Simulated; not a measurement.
# CeAs, PBE +U: a self-consistent calculation at fixed positions

Program: an electronic-structure code (development build), plane waves with its own PAW datasets. The cell is strained, with displaced atoms. It was generated, and needn't be a real material.

## Input

Lengths are in Å, energies in eV and positions fractional. Keys for the starting density, mixing and convergence are left out.

```yaml
crystal:
  lattice:
    - [0.05715, 3.065968, 2.982089]
    - [3.041066, 0.056058, 2.983181]
    - [3.069684, 3.095677, 0.02744]
  atoms:
    - { symbol: Ce, position: [0.982164, 0.976013, 0.032333], spin: 1.0 }
    - { symbol: As, position: [0.466953, 0.54382, 0.480298] }
kpoints:
  mp_grid: { grid: [5, 5, 5], shift: [0.0, 0.0, 0.0] }
magnetization:
  spin_polarized: true
scf:
  occupations: { method: gaussian, width: 0.0187 }
hamiltonian:
  pseudopotentials: { kind: paw }
  xc: pbe
  hubbard:
    projectors: all-electron-ortho-atomic
    sites: [{ species: Ce, l: f, u_eff: 4.16 }]
basis:
  ecutwfc: 420
```

## Result

- Free energy: -11433.8751 eV per cell, -5716.9375 eV per atom (its zero depends on the PAW datasets)
- Energy extrapolated to zero smearing: -11433.8751 eV per cell
- Valence electrons: 27
- k-points at the start of the run: 63
- Spin: collinear
- Total spin moment of the cell: about 1.0 μB

Electrons near each atom are the smooth valence density's integral over a sphere (radii in Å: Ce 1.40, As 1.40). The spheres may overlap, only waves up to 11 Å⁻¹ are summed, and the values aren't ionic charges. The spin moments are the program's own, from other spheres that don't overlap.

| Atom | Electrons | Spin moment, μB |
|---|---|---|
| Ce 1 | 9.32 | 0.97 |
| As 2 | 14.25 | -0.02 |

Eigenvalues of the Hubbard occupation matrices (spin up; spin down):

- Ce 1 4f: 0.00 0.01 0.01 0.01 0.01 0.01 0.99; 0.00 0.00 0.00 0.01 0.01 0.01 0.01

Long-wave Fourier components of the smooth valence density, as its integral over the cell times exp(-iG·r), in electrons:

| h k l | d, Å | Re | Im |
|---|---|---|---|
| 1 1 1 | 3.536 | -5.37 | -0.28 |
| 0 0 1 | 3.493 | -5.43 | -2.55 |
| 0 1 0 | 3.450 | -5.05 | 3.88 |
| 1 0 0 | 3.449 | -5.20 | -1.65 |
| 1 0 1 | 3.052 | 14.4 | 2.94 |
| 0 1 1 | 3.026 | 14.7 | -1.79 |
| 1 1 0 | 2.969 | 14.3 | 0.46 |
| 1 1 2 | 2.180 | 9.77 | 1.07 |
| 2 1 1 | 2.137 | 9.29 | 2.31 |
| 1 2 1 | 2.129 | 9.35 | -1.22 |
| 1 -1 0 | 2.119 | 8.66 | 3.42 |
| 0 1 -1 | 2.119 | 8.77 | -2.24 |
| 1 0 -1 | 2.109 | 9.31 | 1.23 |
| 2 1 2 | 1.855 | -4.92 | -2.50 |

This state isn't known to be the ground state. An open f shell has many self-consistent states, and a run often ends in a higher one.
